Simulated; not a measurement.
# Sc2Cd6, PBE: a self-consistent calculation at fixed positions

Program: an electronic-structure code (development build), plane waves with its own PAW datasets. The cell is disordered. It was generated, and needn't be a real material.

## Input

Lengths are in Å, energies in eV and positions fractional. Keys for the starting density, mixing and convergence are left out.

```yaml
crystal:
  lattice:
    - [5.726911, -0.494892, 0.017008]
    - [1.139521, 5.380103, -0.411586]
    - [0.289745, -0.600308, 6.159795]
  atoms:
    - { symbol: Sc, position: [0.952518, 0.479698, 0.565434] }
    - { symbol: Sc, position: [0.524262, 0.495847, 0.908019] }
    - { symbol: Cd, position: [0.671623, 0.999575, 0.031945] }
    - { symbol: Cd, position: [0.536402, 0.715088, 0.369369] }
    - { symbol: Cd, position: [0.038992, 0.651232, 0.129625] }
    - { symbol: Cd, position: [0.474792, 0.237516, 0.463733] }
    - { symbol: Cd, position: [0.144683, 0.142872, 0.157531] }
    - { symbol: Cd, position: [0.217986, 0.890978, 0.731663] }
kpoints:
  mp_grid: { grid: [3, 4, 3], shift: [0.0, 0.5, 0.0] }
magnetization:
  spin_polarized: false
scf:
  occupations: { method: gaussian, width: 0.0715 }
  lower_state_search: "off"
hamiltonian:
  pseudopotentials: { kind: paw }
  xc: pbe
basis:
  ecutwfc: 420
```

## Result

- Free energy: -53797.1827 eV per cell, -6724.6478 eV per atom (its zero depends on the PAW datasets)
- Energy extrapolated to zero smearing: -53797.1751 eV per cell
- Valence electrons: 142
- k-points at the start of the run: 18
- Spin: not polarised

Electrons near each atom are the smooth valence density's integral over a sphere (radii in Å: Sc 1.40, Cd 1.40). The spheres may overlap, only waves up to 11 Å⁻¹ are summed, and the values aren't ionic charges.

| Atom | Electrons |
|---|---|
| Sc 1 | 9.38 |
| Sc 2 | 9.44 |
| Cd 3 | 18.80 |
| Cd 4 | 18.84 |
| Cd 5 | 18.81 |
| Cd 6 | 18.84 |
| Cd 7 | 18.84 |
| Cd 8 | 18.78 |

Long-wave Fourier components of the smooth valence density, as its integral over the cell times exp(-iG·r), in electrons:

| h k l | d, Å | Re | Im |
|---|---|---|---|
| 0 0 1 | 6.098 | 7.23 | -22.1 |
| 1 0 0 | 5.688 | -11.8 | -14.7 |
| 0 1 0 | 5.396 | 11.5 | 9.88 |
| 0 1 -1 | 4.426 | 18.2 | 4.40 |
| 1 0 1 | 4.333 | 26.7 | 3.78 |
| 1 1 0 | 4.203 | -8.06 | -1.38 |
| 1 0 -1 | 4.005 | 15.2 | 5.98 |
| 0 1 1 | 3.742 | 11.7 | 8.74 |
| 1 -1 0 | 3.679 | -2.79 | -14.0 |
| 1 1 -1 | 3.584 | -2.54 | -8.51 |
| 1 -1 1 | 3.409 | 16.7 | -0.57 |
| 1 1 1 | 3.349 | 5.01 | 34.2 |
| 0 0 2 | 3.049 | 11.1 | -13.8 |
| 1 -1 -1 | 2.942 | -13.8 | 23.8 |

This state isn't known to be the ground state.
